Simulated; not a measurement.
# Se2Cu3Cl2O6, r2SCAN: a self-consistent calculation at fixed positions

Program: an electronic-structure code (development build), plane waves with its own PAW datasets. The cell is a slab in vacuum. It was generated, and needn't be a real material.

## Input

Lengths are in Å, energies in eV and positions fractional. Keys for the starting density, mixing and convergence are left out.

```yaml
crystal:
  lattice:
    - [5.594242, 0.0, 0.0]
    - [1.825762, 5.164289, 0.0]
    - [0.0, 0.0, 19.737832]
  atoms:
    - { symbol: Se, position: [0.916833, 0.916526, 0.088396] }
    - { symbol: Se, position: [0.360784, 0.405338, 0.280575] }
    - { symbol: Cu, position: [0.119947, 0.163959, 0.187383] }
    - { symbol: Cu, position: [0.497368, 0.545364, 0.117403] }
    - { symbol: Cu, position: [0.736047, 0.790556, 0.253574] }
    - { symbol: Cl, position: [0.336924, 0.331302, 0.045669] }
    - { symbol: Cl, position: [0.916684, 0.006342, 0.319322] }
    - { symbol: O, position: [0.815363, 0.233473, 0.130608] }
    - { symbol: O, position: [0.052019, 0.464485, 0.23479] }
    - { symbol: O, position: [0.437493, 0.105705, 0.237968] }
    - { symbol: O, position: [0.21702, 0.841885, 0.132183] }
    - { symbol: O, position: [0.510341, 0.570302, 0.234557] }
    - { symbol: O, position: [0.745331, 0.773348, 0.136617] }
kpoints:
  mp_grid: { grid: [4, 4, 1], shift: [0.0, 0.0, 0.0] }
magnetization:
  spin_polarized: false
scf:
  occupations: { method: fermi_dirac }
  lower_state_search: "off"
hamiltonian:
  pseudopotentials: { kind: paw }
  xc: r2scan
basis:
  ecutwfc: 500
```

## Result

- Free energy: -36421.6643 eV per cell, -2801.6665 eV per atom (its zero depends on the PAW datasets)
- Energy extrapolated to zero smearing: -36421.5917 eV per cell
- Valence electrons: 139
- k-points at the start of the run: 10
- Spin: not polarised

Electrons near each atom are the smooth valence density's integral over a sphere (radii in Å: Se 1.40, Cu 1.40, Cl 1.28, O 0.95). The spheres may overlap, only waves up to 11 Å⁻¹ are summed, and the values aren't ionic charges.

| Atom | Electrons |
|---|---|
| Se 1 | 15.99 |
| Se 2 | 16.10 |
| Cu 3 | 19.08 |
| Cu 4 | 18.71 |
| Cu 5 | 18.58 |
| Cl 6 | 6.20 |
| Cl 7 | 6.21 |
| O 8 | 5.68 |
| O 9 | 5.68 |
| O 10 | 5.74 |
| O 11 | 5.73 |
| O 12 | 5.76 |
| O 13 | 5.71 |

Long-wave Fourier components of the smooth valence density, as its integral over the cell times exp(-iG·r), in electrons:

| h k l | d, Å | Re | Im |
|---|---|---|---|
| 0 0 1 | 19.738 | 48.4 | -112 |
| 0 0 2 | 9.869 | -54.7 | -57.5 |
| 0 0 3 | 6.579 | -27.7 | 11.3 |
| 1 0 0 | 5.274 | -3.28 | 1.10 |
| 0 1 0 | 5.164 | -1.54 | 3.04 |
| 1 0 1 | 5.096 | 1.60 | 3.08 |
| 1 0 -1 | 5.096 | -0.47 | -3.28 |
| 0 1 1 | 4.996 | 2.44 | 4.64 |
| 0 1 -1 | 4.996 | -1.69 | 1.07 |
| 0 0 4 | 4.934 | 2.32 | -9.07 |
| 1 0 2 | 4.652 | 3.99 | -1.80 |
| 1 0 -2 | 4.652 | 3.25 | 3.24 |
| 0 1 2 | 4.576 | 6.94 | 0.12 |
| 0 1 -2 | 4.576 | -1.26 | 3.19 |

This state isn't known to be the ground state.
